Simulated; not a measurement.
# Sm2In5, PBE: a self-consistent calculation at fixed positions

Program: an electronic-structure code (development build), plane waves with its own PAW datasets. The cell is a crystal's, with a point defect. It was generated, and needn't be a real material.

## Input

Lengths are in Å, energies in eV and positions fractional. Keys for the starting density, mixing and convergence are left out.

```yaml
crystal:
  lattice:
    - [9.277084, 0.006063, 0.022562]
    - [0.003031, 4.650037, -0.007131]
    - [0.011281, -0.007131, 4.647999]
  atoms:
    - { symbol: Sm, position: [0.986026, 0.007014, 0.980605] }
    - { symbol: Sm, position: [0.522363, 0.021944, 0.993329] }
    - { symbol: In, position: [0.013205, 0.491741, 0.511895] }
    - { symbol: In, position: [0.493405, 0.487582, 0.523066] }
    - { symbol: In, position: [0.266668, 0.984865, 0.513505] }
    - { symbol: In, position: [0.251534, 0.510727, 0.018287] }
    - { symbol: In, position: [0.752488, 0.491526, 0.989992] }
kpoints:
  mp_grid: { grid: [2, 4, 4], shift: [0.0, 0.0, 0.0] }
magnetization:
  spin_polarized: false
scf:
  occupations: { method: fermi_dirac }
  lower_state_search: "off"
hamiltonian:
  pseudopotentials: { kind: paw }
  xc: pbe
basis:
  ecutwfc: 420
```

## Result

- Free energy: -44471.2776 eV per cell, -6353.0397 eV per atom (its zero depends on the PAW datasets)
- Energy extrapolated to zero smearing: -44470.4433 eV per cell
- Valence electrons: 97
- k-points at the start of the run: 20
- Spin: not polarised

Electrons near each atom are the smooth valence density's integral over a sphere (radii in Å: Sm 1.40, In 1.40). The spheres may overlap, only waves up to 11 Å⁻¹ are summed, and the values aren't ionic charges.

| Atom | Electrons |
|---|---|
| Sm 1 | 13.69 |
| Sm 2 | 13.71 |
| In 3 | 11.46 |
| In 4 | 11.48 |
| In 5 | 11.46 |
| In 6 | 11.45 |
| In 7 | 11.49 |

Long-wave Fourier components of the smooth valence density, as its integral over the cell times exp(-iG·r), in electrons:

| h k l | d, Å | Re | Im |
|---|---|---|---|
| 1 0 0 | 9.277 | -1.14 | -10.2 |
| 0 1 0 | 4.650 | -6.55 | -2.42 |
| 0 0 1 | 4.648 | 13.8 | 4.52 |
| 2 0 0 | 4.638 | 13.1 | 0.55 |
| 1 0 1 | 4.164 | 0.04 | 13.3 |
| 1 1 0 | 4.159 | 1.37 | -4.61 |
| 1 -1 0 | 4.155 | -3.13 | -6.98 |
| 1 0 -1 | 4.147 | 1.93 | 13.0 |
| 0 1 -1 | 3.292 | 10.1 | -2.20 |
| 2 0 1 | 3.291 | -6.38 | 1.48 |
| 2 1 0 | 3.286 | 9.77 | -2.56 |
| 0 1 1 | 3.282 | 10.6 | -0.44 |
| 2 -1 0 | 3.282 | 10.7 | 4.60 |
| 2 0 -1 | 3.275 | -5.91 | -4.62 |

This state isn't known to be the ground state.
